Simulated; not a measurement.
# SnMnCo2, PBE: a self-consistent calculation at fixed positions

Program: an electronic-structure code (development build), plane waves with its own PAW datasets. The cell is strained, with displaced atoms. It was generated, and needn't be a real material.

## Input

Lengths are in Å, energies in eV and positions fractional. Keys for the starting density, mixing and convergence are left out.

```yaml
crystal:
  lattice:
    - [0.004676, 2.894091, 2.900913]
    - [2.879523, 0.006807, 2.898782]
    - [2.875475, 2.887912, 0.010855]
  atoms:
    - { symbol: Sn, position: [0.52937, 0.484152, 0.485527] }
    - { symbol: Mn, position: [0.044517, 0.960067, 0.958629] }
    - { symbol: Co, position: [0.227002, 0.287624, 0.265577] }
    - { symbol: Co, position: [0.769207, 0.768974, 0.784028] }
kpoints:
  mp_grid: { grid: [5, 5, 5], shift: [0.0, 0.5, 0.5] }
magnetization:
  spin_polarized: false
scf:
  occupations: { method: fermi_dirac }
  lower_state_search: "off"
hamiltonian:
  pseudopotentials: { kind: paw }
  xc: pbe
basis:
  ecutwfc: 420
```

## Result

- Free energy: -20173.3063 eV per cell, -5043.3266 eV per atom (its zero depends on the PAW datasets)
- Energy extrapolated to zero smearing: -20173.1638 eV per cell
- Valence electrons: 63
- k-points at the start of the run: 63
- Spin: not polarised

Electrons near each atom are the smooth valence density's integral over a sphere (radii in Å: Sn 1.40, Mn 1.40, Co 1.39). The spheres may overlap, only waves up to 11 Å⁻¹ are summed, and the values aren't ionic charges.

| Atom | Electrons |
|---|---|
| Sn 1 | 12.92 |
| Mn 2 | 15.10 |
| Co 3 | 17.28 |
| Co 4 | 17.32 |

Long-wave Fourier components of the smooth valence density, as the integral over the cell of the density times exp(-iG·r), in electrons:

| h k l | d, Å | Re | Im |
|---|---|---|---|
| 1 1 1 | 3.341 | -1.45 | 3.61 |
| 1 0 0 | 3.333 | 5.44 | -1.39 |
| 0 1 0 | 3.330 | 0.34 | 2.15 |
| 0 0 1 | 3.324 | 3.38 | 1.80 |
| 1 1 0 | 2.894 | -6.35 | 3.14 |
| 1 0 1 | 2.888 | -6.06 | 2.57 |
| 0 1 1 | 2.875 | -6.83 | 14.7 |
| 2 1 1 | 2.049 | 30.9 | -7.08 |
| 1 2 1 | 2.043 | 29.1 | -5.23 |
| 0 1 -1 | 2.040 | 32.3 | -0.45 |
| 1 1 2 | 2.038 | 28.9 | -4.70 |
| 1 -1 0 | 2.037 | 30.4 | -1.71 |
| 1 0 -1 | 2.037 | 30.7 | -2.09 |
| 2 2 1 | 1.748 | 5.07 | 0.05 |

This state isn't known to be the ground state. Spin polarisation was switched off, and a magnetic state may lie much lower.
